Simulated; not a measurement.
# ZrK2B2O5, PBE: a self-consistent calculation at fixed positions

Program: an electronic-structure code (development build), plane waves with its own PAW datasets. The cell is a crystal's, with a point defect. It was generated, and needn't be a real material.

## Input

Lengths are in Å, energies in eV and positions fractional. Keys for the starting density, mixing and convergence are left out.

```yaml
crystal:
  lattice:
    - [2.710582, 4.551408, -0.117156]
    - [-2.497261, 4.428247, -0.021509]
    - [-0.176825, -3.081707, 5.823161]
  atoms:
    - { symbol: Zr, position: [0.988128, 0.995661, 0.979353] }
    - { symbol: K, position: [0.218967, 0.20052, 0.637553] }
    - { symbol: K, position: [0.79644, 0.77386, 0.36405] }
    - { symbol: B, position: [0.406535, 0.41031, 0.22264] }
    - { symbol: B, position: [0.586696, 0.599097, 0.784389] }
    - { symbol: O, position: [0.258986, 0.249859, 0.223553] }
    - { symbol: O, position: [0.693577, 0.246708, 0.209328] }
    - { symbol: O, position: [0.241579, 0.712208, 0.21013] }
    - { symbol: O, position: [0.290851, 0.744829, 0.788065] }
    - { symbol: O, position: [0.746819, 0.735173, 0.782494] }
kpoints:
  mp_grid: { grid: [4, 4, 3], shift: [0.0, 0.0, 0.0] }
magnetization:
  spin_polarized: false
scf:
  occupations: { method: fermi_dirac }
  lower_state_search: "off"
hamiltonian:
  pseudopotentials: { kind: paw }
  xc: pbe
basis:
  ecutwfc: 420
```

## Result

- Free energy: -10417.9528 eV per cell, -1041.7953 eV per atom (its zero depends on the PAW datasets)
- Energy extrapolated to zero smearing: -10417.9526 eV per cell
- Valence electrons: 66
- k-points at the start of the run: 26
- Spin: not polarised

Electrons near each atom are the smooth valence density's integral over a sphere (radii in Å: Zr 1.40, K 1.40, B 1.15, O 0.95). The spheres may overlap, only waves up to 11 Å⁻¹ are summed, and the values aren't ionic charges.

| Atom | Electrons |
|---|---|
| Zr 1 | 10.29 |
| K 2 | 7.90 |
| K 3 | 7.91 |
| B 4 | 5.54 |
| B 5 | 4.48 |
| O 6 | 5.89 |
| O 7 | 5.90 |
| O 8 | 5.93 |
| O 9 | 5.89 |
| O 10 | 5.94 |

Long-wave Fourier components of the smooth valence density, as its integral over the cell times exp(-iG·r), in electrons:

| h k l | d, Å | Re | Im |
|---|---|---|---|
| 0 0 1 | 5.772 | 6.83 | -4.24 |
| 1 0 0 | 4.389 | 4.75 | -4.90 |
| 1 1 -1 | 4.373 | 4.54 | 4.76 |
| 0 1 0 | 4.291 | 6.00 | 5.42 |
| 1 0 -1 | 4.138 | 2.75 | -1.22 |
| 1 1 0 | 3.935 | 2.45 | 2.25 |
| 0 1 -1 | 3.906 | 12.4 | -0.65 |
| 1 1 -2 | 3.162 | 4.88 | 0.22 |
| 0 1 1 | 3.114 | -3.61 | 2.97 |
| 1 0 1 | 3.080 | 4.27 | 0.30 |
| 0 0 2 | 2.886 | -18.2 | -0.36 |
| 1 0 -2 | 2.829 | 20.2 | 2.61 |
| 0 1 -2 | 2.704 | 21.8 | -3.96 |
| 1 1 1 | 2.703 | 21.2 | -1.77 |

This state isn't known to be the ground state.
